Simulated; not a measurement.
# Li, PBE: a self-consistent calculation at fixed positions

Program: an electronic-structure code (development build), plane waves with its own PAW datasets. The system is an isolated atom, molecule or cluster in a periodic box.

## Input

Lengths are in Å, energies in eV and positions fractional. Keys for the starting density, mixing and convergence are left out.

```yaml
crystal:
  lattice:
    - [5.79961, 0.0, 0.0]
    - [0.0, 7.476212, 0.0]
    - [0.0, 0.0, 8.556787]
  atoms:
    - { symbol: Li, position: [0.780053, 0.54442, 0.178941] }
kpoints:
  mp_grid: { grid: [1, 1, 1], shift: [0.0, 0.0, 0.0] }
magnetization:
  spin_polarized: false
scf:
  occupations: { method: fermi_dirac }
  lower_state_search: "off"
hamiltonian:
  pseudopotentials: { kind: paw }
  xc: pbe
basis:
  ecutwfc: 420
```

## Result

- Free energy: -203.3161 eV per cell, -203.3161 eV per atom (its zero depends on the PAW datasets)
- Energy extrapolated to zero smearing: -203.2468 eV per cell
- Valence electrons: 3
- k-points at the start of the run: 1
- Spin: not polarised

Electrons near each atom are the smooth valence density's integral over a sphere (radii in Å: Li 1.40). The spheres may overlap, only waves up to 11 Å⁻¹ are summed, and the values aren't ionic charges.

| Atom | Electrons |
|---|---|
| Li 1 | 2.16 |

Long-wave Fourier components of the smooth valence density, as its integral over the cell times exp(-iG·r), in electrons:

| h k l | d, Å | Re | Im |
|---|---|---|---|
| 0 0 1 | 8.557 | 1.11 | -2.33 |
| 0 1 0 | 7.476 | -2.36 | 0.68 |
| 1 0 0 | 5.800 | 0.41 | 2.14 |
| 0 1 1 | 5.630 | -0.37 | 2.22 |
| 0 1 -1 | 5.630 | -1.49 | -1.68 |
| 1 0 1 | 4.801 | 1.99 | 0.53 |
| 1 0 -1 | 4.801 | -1.66 | 1.22 |
| 1 1 0 | 4.582 | -0.91 | -1.81 |
| 1 -1 0 | 4.582 | 0.18 | -2.02 |
| 0 0 2 | 4.278 | -1.29 | -1.60 |
| 1 1 1 | 4.040 | -1.95 | 0.04 |
| 1 1 -1 | 4.040 | 1.19 | -1.55 |
| 1 -1 1 | 4.040 | -1.68 | -1.00 |
| 1 -1 -1 | 4.040 | 1.83 | -0.68 |

This state isn't known to be the ground state.
